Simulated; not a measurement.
# Pd12Hf4, PBE: a self-consistent calculation at fixed positions

Program: an electronic-structure code (development build), plane waves with its own PAW datasets. The cell is disordered. It was generated, and needn't be a real material.

## Input

Lengths are in Å, energies in eV and positions fractional. Keys for the starting density, mixing and convergence are left out.

```yaml
crystal:
  lattice:
    - [5.86713, -0.511274, -0.443893]
    - [0.77127, 6.581906, -0.918492]
    - [0.919367, 1.427877, 6.86988]
  atoms:
    - { symbol: Pd, position: [0.876314, 0.389055, 0.333767] }
    - { symbol: Pd, position: [0.354623, 0.026041, 0.494107] }
    - { symbol: Pd, position: [0.057217, 0.397929, 0.647419] }
    - { symbol: Pd, position: [0.618017, 0.900382, 0.739463] }
    - { symbol: Pd, position: [0.60631, 0.392663, 0.611642] }
    - { symbol: Pd, position: [0.799326, 0.298629, 0.912841] }
    - { symbol: Pd, position: [0.316361, 0.680642, 0.656519] }
    - { symbol: Pd, position: [0.317625, 0.383712, 0.370863] }
    - { symbol: Pd, position: [0.154919, 0.365368, 0.064892] }
    - { symbol: Pd, position: [0.94526, 0.975144, 0.520015] }
    - { symbol: Pd, position: [0.677937, 0.718958, 0.437476] }
    - { symbol: Pd, position: [0.413899, 0.184186, 0.865282] }
    - { symbol: Hf, position: [0.945895, 0.679998, 0.894168] }
    - { symbol: Hf, position: [0.161024, 0.958509, 0.119073] }
    - { symbol: Hf, position: [0.674799, 0.063472, 0.215358] }
    - { symbol: Hf, position: [0.503157, 0.630312, 0.091026] }
kpoints:
  mp_grid: { grid: [3, 3, 3], shift: [0.0, 0.5, 0.5] }
magnetization:
  spin_polarized: false
scf:
  occupations: { method: fermi_dirac }
  lower_state_search: "off"
hamiltonian:
  pseudopotentials: { kind: paw }
  xc: pbe
basis:
  ecutwfc: 420
```

## Result

- Free energy: -146556.3777 eV per cell, -9159.7736 eV per atom (its zero depends on the PAW datasets)
- Energy extrapolated to zero smearing: -146556.1775 eV per cell
- Valence electrons: 320
- k-points at the start of the run: 14
- Spin: not polarised

Electrons near each atom are the smooth valence density's integral over a sphere (radii in Å: Pd 1.40, Hf 1.40). The spheres may overlap, only waves up to 11 Å⁻¹ are summed, and the values aren't ionic charges.

| Atom | Electrons |
|---|---|
| Pd 1 | 17.54 |
| Pd 2 | 17.62 |
| Pd 3 | 17.61 |
| Pd 4 | 17.72 |
| Pd 5 | 17.71 |
| Pd 6 | 17.70 |
| Pd 7 | 17.56 |
| Pd 8 | 17.67 |
| Pd 9 | 17.81 |
| Pd 10 | 17.46 |
| Pd 11 | 17.62 |
| Pd 12 | 17.68 |
| Hf 13 | 24.09 |
| Hf 14 | 23.97 |
| Hf 15 | 23.99 |
| Hf 16 | 23.90 |

Long-wave Fourier components of the smooth valence density, as its integral over the cell times exp(-iG·r), in electrons:

| h k l | d, Å | Re | Im |
|---|---|---|---|
| 0 0 1 | 7.049 | 0.92 | -0.24 |
| 0 1 0 | 6.664 | -5.96 | -8.40 |
| 1 0 0 | 5.898 | -12.1 | 7.09 |
| 0 1 1 | 5.045 | -15.6 | -13.3 |
| 0 1 -1 | 4.663 | 8.31 | 17.2 |
| 1 0 1 | 4.605 | 10.3 | -3.05 |
| 1 1 0 | 4.499 | -16.0 | -6.53 |
| 1 0 -1 | 4.446 | 13.3 | -8.83 |
| 1 -1 0 | 4.338 | -3.34 | 8.83 |
| 1 1 1 | 3.939 | -10.7 | -11.9 |
| 1 -1 -1 | 3.737 | -25.5 | 7.58 |
| 1 1 -1 | 3.662 | 15.3 | 18.0 |
| 1 -1 1 | 3.654 | 5.90 | -30.6 |
| 0 0 2 | 3.525 | 18.2 | -18.6 |

This state isn't known to be the ground state.
